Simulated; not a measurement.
# Bi2Te4Sn, a composed functional: a self-consistent calculation at fixed positions

Program: an electronic-structure code (development build), plane waves with its own PAW datasets. The cell is a known structure type with other elements put in, then strained and with its atoms displaced. It was generated, and needn't be a real material.

## Input

Lengths are in Å, energies in eV and positions fractional. Keys for the starting density, mixing and convergence are left out.

```yaml
crystal:
  lattice:
    - [4.491935, 0.020899, -0.013972]
    - [-2.227869, 3.818073, 0.00468]
    - [-2.284996, 1.257137, 14.309244]
  atoms:
    - { symbol: Bi, position: [0.394486, 0.564297, 0.289993] }
    - { symbol: Bi, position: [0.540743, 0.393553, 0.708959] }
    - { symbol: Te, position: [0.137634, 0.854762, 0.437979] }
    - { symbol: Te, position: [0.844019, 0.157233, 0.557506] }
    - { symbol: Sn, position: [0.01357, 0.023665, 0.002147] }
    - { symbol: Te, position: [0.328839, 0.692356, 0.854286] }
    - { symbol: Te, position: [0.719626, 0.298313, 0.146144] }
kpoints:
  mp_grid: { grid: [5, 5, 2], shift: [0.0, 0.5, 0.5] }
magnetization:
  spin_polarized: false
scf:
  occupations: { method: fermi_dirac, width: 0.0154 }
  lower_state_search: "off"
hamiltonian:
  pseudopotentials: { kind: paw }
  xc: { exchange: { b88: 0.89, slater: 0.11 }, correlation: pbe }
basis:
  ecutwfc: 420
```

## Result

- Free energy: -58705.0032 eV per cell, -8386.4290 eV per atom (its zero depends on the PAW datasets)
- Energy extrapolated to zero smearing: -58705.0031 eV per cell
- Valence electrons: 108
- k-points at the start of the run: 25
- Spin: not polarised

Electrons near each atom are the smooth valence density's integral over a sphere (radii in Å: Bi 1.40, Te 1.40, Sn 1.40). The spheres may overlap, only waves up to 11 Å⁻¹ are summed, and the values aren't ionic charges.

| Atom | Electrons |
|---|---|
| Bi 1 | 12.64 |
| Bi 2 | 12.63 |
| Te 3 | 13.99 |
| Te 4 | 13.99 |
| Sn 5 | 11.97 |
| Te 6 | 14.03 |
| Te 7 | 14.02 |

Long-wave Fourier components of the smooth valence density, as its integral over the cell times exp(-iG·r), in electrons:

| h k l | d, Å | Re | Im |
|---|---|---|---|
| 0 0 1 | 14.303 | -3.74 | -0.64 |
| 0 0 2 | 7.151 | 3.00 | 0.13 |
| 0 0 3 | 4.768 | -7.81 | -0.64 |
| 1 0 0 | 3.872 | -1.49 | -2.42 |
| 1 -1 -1 | 3.845 | 5.65 | 0.53 |
| 1 0 -1 | 3.832 | -5.04 | 4.80 |
| 0 1 0 | 3.814 | -1.38 | -4.30 |
| 1 -1 0 | 3.794 | -3.63 | 3.88 |
| 0 1 1 | 3.768 | -3.48 | -0.15 |
| 1 0 1 | 3.650 | -1.26 | -4.83 |
| 1 -1 -2 | 3.636 | 6.54 | -3.62 |
| 0 1 -1 | 3.607 | -2.10 | -0.59 |
| 0 0 4 | 3.576 | 1.58 | -0.21 |
| 1 0 -2 | 3.551 | -0.26 | 4.06 |

This state isn't known to be the ground state.
